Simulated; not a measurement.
# CaO4Ba4, a composed functional: a self-consistent calculation at fixed positions

Program: an electronic-structure code (development build), plane waves with its own PAW datasets. The system is an isolated atom, molecule or cluster in a periodic box.

## Input

Lengths are in Å, energies in eV and positions fractional. Keys for the starting density, mixing and convergence are left out.

```yaml
crystal:
  lattice:
    - [15.549163, 0.0, 0.0]
    - [0.0, 15.549163, 0.0]
    - [0.0, 0.0, 15.549163]
  atoms:
    - { symbol: Ca, position: [0.5, 0.5, 0.5] }
    - { symbol: O, position: [0.453744174, 0.597440466, 0.601965263] }
    - { symbol: Ba, position: [0.697141925, 0.5, 0.382217669] }
    - { symbol: Ba, position: [0.512145785, 0.5, 0.246053339] }
    - { symbol: O, position: [0.546255826, 0.402559534, 0.398034737] }
    - { symbol: Ba, position: [0.302858075, 0.5, 0.617782331] }
    - { symbol: Ba, position: [0.487854215, 0.5, 0.753946661] }
    - { symbol: O, position: [0.453744174, 0.402559534, 0.601965263] }
    - { symbol: O, position: [0.365019971, 0.5, 0.433832239] }
kpoints:
  mp_grid: { grid: [1, 1, 1], shift: [0.0, 0.0, 0.0] }
magnetization:
  spin_polarized: false
scf:
  occupations: { method: methfessel_paxton, width: 0.0271 }
  lower_state_search: "off"
hamiltonian:
  pseudopotentials: { kind: paw }
  xc:
    exchange: { pbe: { weight: 1.0, kappa: 0.528, mu: 0.1203 } }
    correlation: lyp
basis:
  ecutwfc: 420
```

## Result

- Free energy: -27384.3761 eV per cell, -3042.7085 eV per atom (its zero depends on the PAW datasets)
- Energy extrapolated to zero smearing: -27384.3771 eV per cell
- Valence electrons: 74
- k-points at the start of the run: 1
- Spin: not polarised

Electrons near each atom are the smooth valence density's integral over a sphere (radii in Å: Ca 1.40, O 0.95, Ba 1.40). The spheres may overlap, only waves up to 11 Å⁻¹ are summed, and the values aren't ionic charges.

| Atom | Electrons |
|---|---|
| Ca 1 | 8.63 |
| O 2 | 5.42 |
| Ba 3 | 7.30 |
| Ba 4 | 7.27 |
| O 5 | 5.40 |
| Ba 6 | 7.31 |
| Ba 7 | 7.30 |
| O 8 | 5.41 |
| O 9 | 5.34 |

Long-wave Fourier components of the smooth valence density, as its integral over the cell times exp(-iG·r), in electrons:

| h k l | d, Å | Re | Im |
|---|---|---|---|
| 0 0 1 | 15.549 | -43.8 | 1.01 |
| 0 1 0 | 15.549 | -68.0 | -3.61 |
| 1 0 0 | 15.549 | -56.4 | -6.49 |
| 0 1 1 | 10.995 | 37.6 | 2.60 |
| 0 1 -1 | 10.995 | 41.9 | 3.22 |
| 1 0 1 | 10.995 | 45.4 | 3.86 |
| 1 0 -1 | 10.995 | 17.7 | 7.81 |
| 1 1 0 | 10.995 | 52.3 | 9.57 |
| 1 -1 0 | 10.995 | 50.3 | 2.65 |
| 1 1 1 | 8.977 | -39.7 | -7.58 |
| 1 1 -1 | 8.977 | -18.4 | -8.93 |
| 1 -1 1 | 8.977 | -42.0 | -0.90 |
| 1 -1 -1 | 8.977 | -12.5 | -4.55 |
| 0 0 2 | 7.775 | 3.61 | -1.34 |

This state isn't known to be the ground state.
